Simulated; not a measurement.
# CrCo, PBE: a self-consistent calculation at fixed positions

Program: an electronic-structure code (development build), plane waves with its own PAW datasets. The cell is a known structure type with other elements put in, at an estimated volume, with no exact symmetry. It was generated, and needn't be a real material.

## Input

Lengths are in Å, energies in eV and positions fractional. Keys for the starting density, mixing and convergence are left out.

```yaml
crystal:
  lattice:
    - [2.78902037, 0.04932947, -0.02924571]
    - [-0.04016212, 2.83013538, -0.09081287]
    - [-0.00636184, -0.01976392, 2.94364906]
  atoms:
    - { symbol: Cr, position: [0.024517953, 0.993067, 0.010950667], spin: 1.98, spin_axis: [-0.57848, 0.80673, 0.12059] }
    - { symbol: Co, position: [0.518765004, 0.495011746, 0.502959614], spin: 1.98, spin_axis: [0.03202, -0.46454, -0.88497] }
kpoints:
  mp_grid: { grid: [6, 6, 6], shift: [0.5, 0.0, 0.0] }
magnetization:
  noncollinear: true
  spin_orbit: false
scf:
  occupations: { method: fermi_dirac, width: 0.1335 }
hamiltonian:
  pseudopotentials: { kind: paw }
  xc: pbe
basis:
  ecutwfc: 420
```

## Result

The moments were held by a constraint that the input above leaves out: spin_locking {"lock_directions": true}.

- Free energy: -8503.3336 eV per cell, -4251.6668 eV per atom (its zero depends on the PAW datasets)
- Energy extrapolated to zero smearing: -8503.1973 eV per cell
- Valence electrons: 31
- k-points at the start of the run: 108
- Spin: spinor wavefunctions
- Total spin moment of the cell: about (-0.7, 0.8, -0.4) μB

Electrons near each atom are the smooth valence density's integral over a sphere (radii in Å: Cr 1.40, Co 1.39). The spheres may overlap, only waves up to 11 Å⁻¹ are summed, and the values aren't ionic charges. The spin moments are the program's own, under a smooth weight round each atom that overlaps its neighbours', so an atom can show some of a neighbour's spin and they needn't add up to the total.

| Atom | Electrons | Spin moment (x, y, z), μB |
|---|---|---|
| Cr 1 | 13.74 | -0.68, 0.95, 0.14 |
| Co 2 | 17.03 | -0.01, -0.26, -0.58 |

Long-wave Fourier components of the smooth valence density, as its integral over the cell times exp(-iG·r), in electrons:

| h k l | d, Å | Re | Im |
|---|---|---|---|
| 0 0 1 | 2.941 | -3.23 | -0.41 |
| 0 1 0 | 2.830 | -3.22 | 0.01 |
| 1 0 0 | 2.789 | -3.24 | 0.06 |
| 0 1 -1 | 2.080 | 16.6 | 1.26 |
| 1 0 -1 | 2.037 | 16.3 | -1.53 |
| 1 0 1 | 2.011 | 15.9 | -2.76 |
| 0 1 1 | 2.001 | 16.1 | -0.04 |
| 1 1 0 | 1.990 | 15.9 | -1.54 |
| 1 -1 0 | 1.983 | 15.7 | -2.68 |
| 1 1 -1 | 1.677 | -2.72 | 0.32 |
| 1 -1 1 | 1.658 | -2.79 | -0.05 |
| 1 -1 -1 | 1.631 | -2.66 | 0.36 |
| 1 1 1 | 1.621 | -2.72 | -0.09 |
| 0 0 2 | 1.471 | 11.1 | -0.84 |
